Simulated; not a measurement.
# AgO2Al, r2SCAN: a self-consistent calculation at fixed positions

Program: an electronic-structure code (development build), plane waves with its own PAW datasets. The cell is a known structure type with other elements put in, at an estimated volume. It was generated, and needn't be a real material.

## Input

Lengths are in Å, energies in eV and positions fractional. Keys for the starting density, mixing and convergence are left out.

```yaml
crystal:
  lattice:
    - [1.524636, 2.640746, 0.0]
    - [-1.524636, 2.640746, 0.0]
    - [0.0, -1.760497, 5.855696]
  atoms:
    - { symbol: Ag, position: [0.0, 0.0, 0.0] }
    - { symbol: O, position: [0.11, 0.11, 0.33] }
    - { symbol: O, position: [0.89, 0.89, 0.67] }
    - { symbol: Al, position: [0.5, 0.5, 0.5] }
kpoints:
  mp_grid: { grid: [7, 7, 3], shift: [0.5, 0.5, 0.0] }
magnetization:
  spin_polarized: false
scf:
  occupations: { method: methfessel_paxton, width: 0.0111 }
  lower_state_search: "off"
hamiltonian:
  pseudopotentials: { kind: paw }
  xc: r2scan
basis:
  ecutwfc: 500
```

## Result

- Free energy: -9284.2398 eV per cell, -2321.0600 eV per atom (its zero depends on the PAW datasets)
- Energy extrapolated to zero smearing: -9284.2398 eV per cell
- Valence electrons: 34
- k-points at the start of the run: 44
- Spin: not polarised

Electrons near each atom are the smooth valence density's integral over a sphere (radii in Å: Ag 1.40, O 0.95, Al 1.40). The spheres may overlap, only waves up to 11 Å⁻¹ are summed, and the values aren't ionic charges.

| Atom | Electrons |
|---|---|
| Ag 1 | 18.51 |
| O 2 | 5.83 |
| O 3 | 5.83 |
| Al 4 | 2.79 |

Long-wave Fourier components of the smooth valence density, as its integral over the cell times exp(-iG·r), in electrons:

| h k l | d, Å | Re | Im |
|---|---|---|---|
| 0 0 1 | 5.856 | 9.62 | 0.00 |
| 0 0 2 | 2.928 | 8.19 | 0.00 |
| 0 1 0 | 2.611 | 17.4 | 0.00 |
| 1 1 -1 | 2.611 | 17.4 | 0.00 |
| 1 0 0 | 2.611 | 17.4 | 0.00 |
| 0 1 -1 | 2.529 | 12.5 | 0.00 |
| 1 1 0 | 2.529 | 12.5 | 0.00 |
| 1 0 -1 | 2.529 | 12.5 | 0.00 |
| 0 1 1 | 2.263 | 3.14 | 0.00 |
| 1 1 -2 | 2.263 | 3.14 | 0.00 |
| 1 0 1 | 2.263 | 3.14 | 0.00 |
| 1 1 1 | 2.111 | 2.85 | 0.00 |
| 0 1 -2 | 2.111 | 2.85 | 0.00 |
| 1 0 -2 | 2.111 | 2.85 | 0.00 |

This state isn't known to be the ground state.
